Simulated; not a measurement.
# CuSbSr2O6, PBE +U: a self-consistent calculation at fixed positions

Program: an electronic-structure code (development build), plane waves with its own PAW datasets. The cell is a known structure type with other elements put in, at an estimated volume. It was generated, and needn't be a real material.

## Input

Lengths are in Å, energies in eV and positions fractional. Keys for the starting density, mixing and convergence are left out.

```yaml
crystal:
  lattice:
    - [0.0, 3.94133212, 3.94133212]
    - [3.94133212, 0.0, 3.94133212]
    - [3.94133212, 3.94133212, 0.0]
  atoms:
    - { symbol: Cu, position: [0.0, 0.0, 0.0], spin: 2.0 }
    - { symbol: Sb, position: [0.5, 0.5, 0.5] }
    - { symbol: Sr, position: [0.25, 0.25, 0.25] }
    - { symbol: Sr, position: [0.75, 0.75, 0.75] }
    - { symbol: O, position: [0.75118411, 0.24881589, 0.24881589] }
    - { symbol: O, position: [0.24881589, 0.75118411, 0.75118411] }
    - { symbol: O, position: [0.24881589, 0.75118411, 0.24881589] }
    - { symbol: O, position: [0.75118411, 0.24881589, 0.75118411] }
    - { symbol: O, position: [0.24881589, 0.24881589, 0.75118411] }
    - { symbol: O, position: [0.75118411, 0.75118411, 0.24881589] }
kpoints:
  mp_grid: { grid: [4, 4, 4], shift: [0.0, 0.0, 0.0] }
magnetization:
  spin_polarized: true
scf:
  occupations: { method: fermi_dirac, width: 0.015 }
hamiltonian:
  pseudopotentials: { kind: paw }
  xc: pbe
  hubbard:
    projectors: all-electron-ortho-atomic
    sites: [{ species: Cu, l: d, u_eff: 2.85 }]
basis:
  ecutwfc: 420
```

## Result

- Free energy: -23604.4675 eV per cell, -2360.4467 eV per atom (its zero depends on the PAW datasets)
- Energy extrapolated to zero smearing: -23604.4652 eV per cell
- Valence electrons: 90
- k-points at the start of the run: 8
- Spin: collinear
- Total spin moment of the cell: about 0.8 μB

Electrons near each atom are the smooth valence density's integral over a sphere (radii in Å: Cu 1.40, Sb 1.40, Sr 1.40, O 0.95). The spheres may overlap, only waves up to 11 Å⁻¹ are summed, and the values aren't ionic charges. The spin moments are the program's own, from other spheres that don't overlap.

| Atom | Electrons | Spin moment, μB |
|---|---|---|
| Cu 1 | 19.35 | 0.46 |
| Sb 2 | 14.04 | 0.01 |
| Sr 3 | 8.04 | 0.00 |
| Sr 4 | 8.04 | 0.00 |
| O 5 | 5.71 | 0.05 |
| O 6 | 5.71 | 0.05 |
| O 7 | 5.71 | 0.05 |
| O 8 | 5.71 | 0.05 |
| O 9 | 5.71 | 0.05 |
| O 10 | 5.71 | 0.05 |

Eigenvalues of the Hubbard occupation matrices (spin up; spin down):

- Cu 1 3d: 0.91 0.91 1.00 1.00 1.00; 0.70 0.70 1.00 1.00 1.00

Long-wave Fourier components of the smooth valence density, as its integral over the cell times exp(-iG·r), in electrons:

| h k l | d, Å | Re | Im |
|---|---|---|---|
| 0 1 0 | 4.551 | 5.46 | 0.00 |
| 1 0 0 | 4.551 | 5.46 | 0.00 |
| 0 0 1 | 4.551 | 5.46 | 0.00 |
| 1 1 1 | 4.551 | 5.46 | 0.00 |
| 1 1 0 | 3.941 | 24.4 | 0.00 |
| 0 1 1 | 3.941 | 24.4 | 0.00 |
| 1 0 1 | 3.941 | 24.4 | 0.00 |
| 1 2 1 | 2.787 | 21.9 | 0.00 |
| 1 -1 0 | 2.787 | 21.9 | 0.00 |
| 2 1 1 | 2.787 | 21.9 | 0.00 |
| 0 1 -1 | 2.787 | 21.9 | 0.00 |
| 1 0 -1 | 2.787 | 21.9 | 0.00 |
| 1 1 2 | 2.787 | 21.9 | 0.00 |
| 1 2 0 | 2.377 | 5.57 | 0.00 |

This state isn't known to be the ground state.
